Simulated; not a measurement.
# PdCoO2, PBE0: a self-consistent calculation at fixed positions

Program: an electronic-structure code (development build), plane waves with its own PAW datasets. The cell is strained, with displaced atoms. It was generated, and needn't be a real material.

## Input

Lengths are in Å, energies in eV and positions fractional. Keys for the starting density, mixing and convergence are left out.

```yaml
crystal:
  lattice:
    - [1.471005, 2.457515, -0.025769]
    - [-1.462614, 2.45267, -0.001104]
    - [-0.054467, -1.66923, 6.232506]
  atoms:
    - { symbol: Pd, position: [0.024942, 0.033709, 0.984005], spin: -1.0 }
    - { symbol: Co, position: [0.462195, 0.549537, 0.491176], spin: 3.0 }
    - { symbol: O, position: [0.069364, 0.237707, 0.395325] }
    - { symbol: O, position: [0.885864, 0.933911, 0.681804] }
kpoints:
  mp_grid: { grid: [7, 7, 3], shift: [0, 0, 0] }
magnetization:
  spin_polarized: true
scf:
  occupations: { method: fermi_dirac }
hamiltonian:
  pseudopotentials: { kind: paw }
  xc: pbe0
basis:
  ecutwfc: 420
```

## Result

- Free energy: -13230.2927 eV per cell, -3307.5732 eV per atom (its zero depends on the PAW datasets)
- Energy extrapolated to zero smearing: -13230.2899 eV per cell
- Valence electrons: 47
- k-points at the start of the run: 74
- Spin: collinear
- Total spin moment of the cell: about -0.2 μB

Electrons near each atom are the smooth valence density's integral over a sphere (radii in Å: Pd 1.40, Co 1.39, O 0.95). The spheres may overlap, only waves up to 11 Å⁻¹ are summed, and the values aren't ionic charges. The spin moments are the program's own, from other spheres that don't overlap.

| Atom | Electrons | Spin moment, μB |
|---|---|---|
| Pd 1 | 17.29 | -0.16 |
| Co 2 | 18.32 | -0.04 |
| O 3 | 5.93 | 0.01 |
| O 4 | 5.74 | -0.01 |

Long-wave Fourier components of the smooth valence density, as its integral over the cell times exp(-iG·r), in electrons:

| h k l | d, Å | Re | Im |
|---|---|---|---|
| 0 0 1 | 6.223 | -6.32 | 2.46 |
| 0 0 2 | 3.111 | 22.5 | 4.75 |
| 0 1 0 | 2.495 | 2.64 | -0.95 |
| 1 0 0 | 2.493 | 5.11 | -3.28 |
| 1 0 -1 | 2.447 | 19.4 | -0.62 |
| 1 1 -1 | 2.437 | 3.14 | -3.70 |
| 0 1 -1 | 2.423 | 21.3 | -7.43 |
| 1 1 0 | 2.368 | 19.7 | -4.29 |
| 0 1 1 | 2.222 | 13.7 | 1.31 |
| 1 0 1 | 2.200 | 11.9 | 3.18 |
| 1 1 -2 | 2.182 | 10.5 | -6.97 |
| 1 0 -2 | 2.109 | -6.16 | -6.84 |
| 0 1 -2 | 2.077 | -7.64 | 1.19 |
| 0 0 3 | 2.074 | 2.37 | -3.06 |

This state isn't known to be the ground state. A hybrid can settle in a wrong state on a partly filled d or f shell, so these values are doubtful.
